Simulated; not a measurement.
# Zn6, PBE: a self-consistent calculation at fixed positions

Program: an electronic-structure code (development build), plane waves with its own PAW datasets. The cell is a slab in vacuum. It was generated, and needn't be a real material.

## Input

Lengths are in Å, energies in eV and positions fractional. Keys for the starting density, mixing and convergence are left out.

```yaml
crystal:
  lattice:
    - [2.629845, 0.0, 0.0]
    - [1.307304, -5.343346, 0.0]
    - [0.0, 0.0, 18.007018]
  atoms:
    - { symbol: Zn, position: [0.823669, 0.300723, 0.052937] }
    - { symbol: Zn, position: [0.197169, 0.479307, 0.165048] }
    - { symbol: Zn, position: [0.611942, 0.667541, 0.28409] }
    - { symbol: Zn, position: [0.546604, 0.848764, 0.070978] }
    - { symbol: Zn, position: [0.98325, 0.011344, 0.181051] }
    - { symbol: Zn, position: [0.318312, 0.214931, 0.300632] }
kpoints:
  mp_grid: { grid: [7, 4, 1], shift: [0.0, 0.5, 0.0] }
magnetization:
  spin_polarized: false
scf:
  occupations: { method: fermi_dirac }
  lower_state_search: "off"
hamiltonian:
  pseudopotentials: { kind: paw }
  xc: pbe
basis:
  ecutwfc: 420
```

## Result

- Free energy: -19912.6890 eV per cell, -3318.7815 eV per atom (its zero depends on the PAW datasets)
- Energy extrapolated to zero smearing: -19912.6417 eV per cell
- Valence electrons: 72
- k-points at the start of the run: 14
- Spin: not polarised

Electrons near each atom are the smooth valence density's integral over a sphere (radii in Å: Zn 1.40). The spheres may overlap, only waves up to 11 Å⁻¹ are summed, and the values aren't ionic charges.

| Atom | Electrons |
|---|---|
| Zn 1 | 11.22 |
| Zn 2 | 11.36 |
| Zn 3 | 11.15 |
| Zn 4 | 11.24 |
| Zn 5 | 11.38 |
| Zn 6 | 11.13 |

Long-wave Fourier components of the smooth valence density, as its integral over the cell times exp(-iG·r), in electrons:

| h k l | d, Å | Re | Im |
|---|---|---|---|
| 0 0 1 | 18.007 | 26.7 | -52.7 |
| 0 0 2 | 9.004 | -16.3 | -23.1 |
| 0 0 3 | 6.002 | 2.38 | -2.12 |
| 0 1 0 | 5.343 | -0.02 | -4.66 |
| 0 1 1 | 5.123 | -0.32 | -0.65 |
| 0 1 -1 | 5.123 | 4.12 | -2.26 |
| 0 1 2 | 4.595 | 3.27 | -3.64 |
| 0 1 -2 | 4.595 | 1.32 | 0.96 |
| 0 0 4 | 4.502 | 2.78 | -18.3 |
| 0 1 3 | 3.991 | -2.38 | -6.52 |
| 0 1 -3 | 3.991 | -0.01 | -1.25 |
| 0 0 5 | 3.601 | -12.0 | -7.36 |
| 0 1 4 | 3.443 | -2.84 | 0.12 |
| 0 1 -4 | 3.443 | 1.28 | -0.77 |

This state isn't known to be the ground state.
